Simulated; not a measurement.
# SnSe4Cu2Hg, PBE: a self-consistent calculation at fixed positions

Program: an electronic-structure code (development build), plane waves with its own PAW datasets. The cell matches entry 1531986 of the Crystallography Open Database, at 1.003 times its volume per atom.

## Input

Lengths are in Å, energies in eV and positions fractional. Keys for the starting density, mixing and convergence are left out.

```yaml
crystal:
  lattice:
    - [0.0, 5.834535, 0.0]
    - [5.834535, 0.0, 0.0]
    - [2.917268, 2.917268, -5.714567]
  atoms:
    - { symbol: Sn, position: [0.5, 0.5, 0.0] }
    - { symbol: Se, position: [0.3973, 0.3973, 0.7236] }
    - { symbol: Se, position: [0.6027, 0.1209, 0.2764] }
    - { symbol: Se, position: [0.8791, 0.8791, 0.7236] }
    - { symbol: Se, position: [0.1209, 0.6027, 0.2764] }
    - { symbol: Cu, position: [0.75, 0.25, 0.5] }
    - { symbol: Cu, position: [0.25, 0.75, 0.5] }
    - { symbol: Hg, position: [0.0, 0.0, 0.0] }
kpoints:
  mp_grid: { grid: [4, 4, 3], shift: [0.0, 0.0, 0.5] }
magnetization:
  spin_polarized: false
scf:
  occupations: { method: fermi_dirac }
  lower_state_search: "off"
hamiltonian:
  pseudopotentials: { kind: paw }
  xc: pbe
basis:
  ecutwfc: 420
```

## Result

- Free energy: -54966.3635 eV per cell, -6870.7954 eV per atom (its zero depends on the PAW datasets)
- Energy extrapolated to zero smearing: -54966.3564 eV per cell
- Valence electrons: 136
- k-points at the start of the run: 17
- Spin: not polarised

Electrons near each atom are the smooth valence density's integral over a sphere (radii in Å: Sn 1.40, Se 1.40, Cu 1.40, Hg 1.40). The spheres may overlap, only waves up to 11 Å⁻¹ are summed, and the values aren't ionic charges.

| Atom | Electrons |
|---|---|
| Sn 1 | 12.37 |
| Se 2 | 15.14 |
| Se 3 | 15.14 |
| Se 4 | 15.14 |
| Se 5 | 15.14 |
| Cu 6 | 18.61 |
| Cu 7 | 18.61 |
| Hg 8 | 18.62 |

Long-wave Fourier components of the smooth valence density, as its integral over the cell times exp(-iG·r), in electrons:

| h k l | d, Å | Re | Im |
|---|---|---|---|
| 0 0 1 | 5.715 | -15.4 | 0.00 |
| 0 1 0 | 5.197 | 3.55 | 0.00 |
| 0 1 1 | 5.197 | 3.55 | 0.00 |
| 1 0 0 | 5.197 | 3.55 | 0.00 |
| 1 0 1 | 5.197 | 3.55 | 0.00 |
| 1 1 1 | 4.126 | -7.18 | 0.00 |
| 1 -1 0 | 4.126 | -7.18 | 0.00 |
| 1 1 0 | 3.345 | 52.8 | 45.7 |
| 1 1 2 | 3.345 | 52.8 | -45.7 |
| 1 -1 1 | 3.345 | 52.8 | 45.7 |
| 1 -1 -1 | 3.345 | 52.8 | -45.7 |
| 0 1 -1 | 3.190 | 6.88 | 0.00 |
| 1 0 -1 | 3.190 | 6.88 | 0.00 |
| 0 1 2 | 3.190 | 6.88 | 0.00 |

This state isn't known to be the ground state.
